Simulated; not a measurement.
# Bi2O4Cl2Sr2, PBE: a self-consistent calculation at fixed positions

Program: an electronic-structure code (development build), plane waves with its own PAW datasets. The cell is a known structure type with other elements put in, then strained and with its atoms displaced. It was generated, and needn't be a real material.

## Input

Lengths are in Å, energies in eV and positions fractional. Keys for the starting density, mixing and convergence are left out.

```yaml
crystal:
  lattice:
    - [5.66677, -0.098033, 0.054735]
    - [2.942376, -6.441581, -0.132741]
    - [-0.053581, -0.140975, -5.580554]
  atoms:
    - { symbol: Bi, position: [0.064289, 0.845361, 0.78611] }
    - { symbol: Bi, position: [0.840792, 0.164271, 0.247639] }
    - { symbol: O, position: [0.237063, 0.999546, 0.04788] }
    - { symbol: O, position: [0.764907, 0.964996, 0.591559] }
    - { symbol: O, position: [0.704007, 0.001738, 0.953441] }
    - { symbol: O, position: [0.196889, 0.020459, 0.471334] }
    - { symbol: Cl, position: [0.749768, 0.46702, 0.777642] }
    - { symbol: Cl, position: [0.259108, 0.487435, 0.273896] }
    - { symbol: Sr, position: [0.384044, 0.216768, 0.723898] }
    - { symbol: Sr, position: [0.634539, 0.803672, 0.288868] }
kpoints:
  mp_grid: { grid: [4, 3, 3], shift: [0.5, 0.0, 0.0] }
magnetization:
  spin_polarized: false
scf:
  occupations: { method: fermi_dirac, width: 0.0762 }
  lower_state_search: "off"
hamiltonian:
  pseudopotentials: { kind: paw }
  xc: pbe
basis:
  ecutwfc: 420
```

## Result

- Free energy: -36315.9881 eV per cell, -3631.5988 eV per atom (its zero depends on the PAW datasets)
- Energy extrapolated to zero smearing: -36315.9881 eV per cell
- Valence electrons: 88
- k-points at the start of the run: 18
- Spin: not polarised

Electrons near each atom are the smooth valence density's integral over a sphere (radii in Å: Bi 1.40, O 0.95, Cl 1.28, Sr 1.40). The spheres may overlap, only waves up to 11 Å⁻¹ are summed, and the values aren't ionic charges.

| Atom | Electrons |
|---|---|
| Bi 1 | 13.21 |
| Bi 2 | 12.70 |
| O 3 | 5.58 |
| O 4 | 5.87 |
| O 5 | 5.73 |
| O 6 | 5.63 |
| Cl 7 | 6.19 |
| Cl 8 | 6.21 |
| Sr 9 | 8.23 |
| Sr 10 | 8.13 |

Long-wave Fourier components of the smooth valence density, as its integral over the cell times exp(-iG·r), in electrons:

| h k l | d, Å | Re | Im |
|---|---|---|---|
| 0 1 0 | 6.383 | 28.6 | -1.96 |
| 0 0 1 | 5.574 | 0.46 | 1.89 |
| 1 1 0 | 5.246 | 9.15 | 7.35 |
| 1 0 0 | 5.111 | 7.38 | 5.58 |
| 0 1 1 | 4.309 | -4.14 | 2.46 |
| 0 1 -1 | 4.097 | 6.39 | -0.58 |
| 1 0 -1 | 3.842 | -3.63 | -1.97 |
| 1 1 1 | 3.824 | -5.58 | -0.98 |
| 1 1 -1 | 3.817 | 11.3 | 1.27 |
| 1 0 1 | 3.696 | 4.85 | 3.13 |
| 1 2 0 | 3.461 | 3.52 | -0.14 |
| 1 -1 0 | 3.346 | 5.08 | -0.62 |
| 0 2 0 | 3.192 | 9.91 | 4.42 |
| 1 2 1 | 2.979 | -35.9 | -1.12 |

This state isn't known to be the ground state.
